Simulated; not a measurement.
# Au, r2SCAN: a self-consistent calculation at fixed positions

Program: an electronic-structure code (development build), plane waves with its own PAW datasets. The cell matches entry 9013042 of the Crystallography Open Database, at 1.030 times its volume per atom.

## Input

Lengths are in Å, energies in eV and positions fractional. Keys for the starting density, mixing and convergence are left out.

```yaml
crystal:
  lattice:
    - [0.0, 2.08772609, 2.08772609]
    - [2.08772609, 0.0, 2.08772609]
    - [2.08772609, 2.08772609, 0.0]
  atoms:
    - { symbol: Au, position: [0.0, 0.0, 0.0] }
kpoints:
  mp_grid: { grid: [7, 7, 7], shift: [0.0, 0.0, 0.0] }
magnetization:
  spin_polarized: false
scf:
  occupations: { method: fermi_dirac, width: 0.024 }
  lower_state_search: "off"
hamiltonian:
  pseudopotentials: { kind: paw }
  xc: r2scan
basis:
  ecutwfc: 500
```

## Result

- Free energy: -13163.5519 eV per cell, -13163.5519 eV per atom (its zero depends on the PAW datasets)
- Energy extrapolated to zero smearing: -13163.5516 eV per cell
- Valence electrons: 19
- k-points at the start of the run: 20
- Spin: not polarised

Electrons near each atom are the smooth valence density's integral over a sphere (radii in Å: Au 1.40). The spheres may overlap, only waves up to 11 Å⁻¹ are summed, and the values aren't ionic charges.

| Atom | Electrons |
|---|---|
| Au 1 | 17.80 |

Long-wave Fourier components of the smooth valence density, as its integral over the cell times exp(-iG·r), in electrons:

| h k l | d, Å | Re | Im |
|---|---|---|---|
| 0 0 1 | 2.411 | 9.30 | 0.00 |
| 0 1 0 | 2.411 | 9.30 | 0.00 |
| 1 0 0 | 2.411 | 9.30 | 0.00 |
| 1 1 1 | 2.411 | 9.30 | 0.00 |
| 0 1 1 | 2.088 | 7.60 | 0.00 |
| 1 0 1 | 2.088 | 7.60 | 0.00 |
| 1 1 0 | 2.088 | 7.60 | 0.00 |
| 0 1 -1 | 1.476 | 3.63 | 0.00 |
| 1 0 -1 | 1.476 | 3.63 | 0.00 |
| 1 1 2 | 1.476 | 3.63 | 0.00 |
| 1 2 1 | 1.476 | 3.63 | 0.00 |
| 1 -1 0 | 1.476 | 3.63 | 0.00 |
| 2 1 1 | 1.476 | 3.63 | 0.00 |
| 0 1 2 | 1.259 | 2.09 | 0.00 |

This state isn't known to be the ground state.
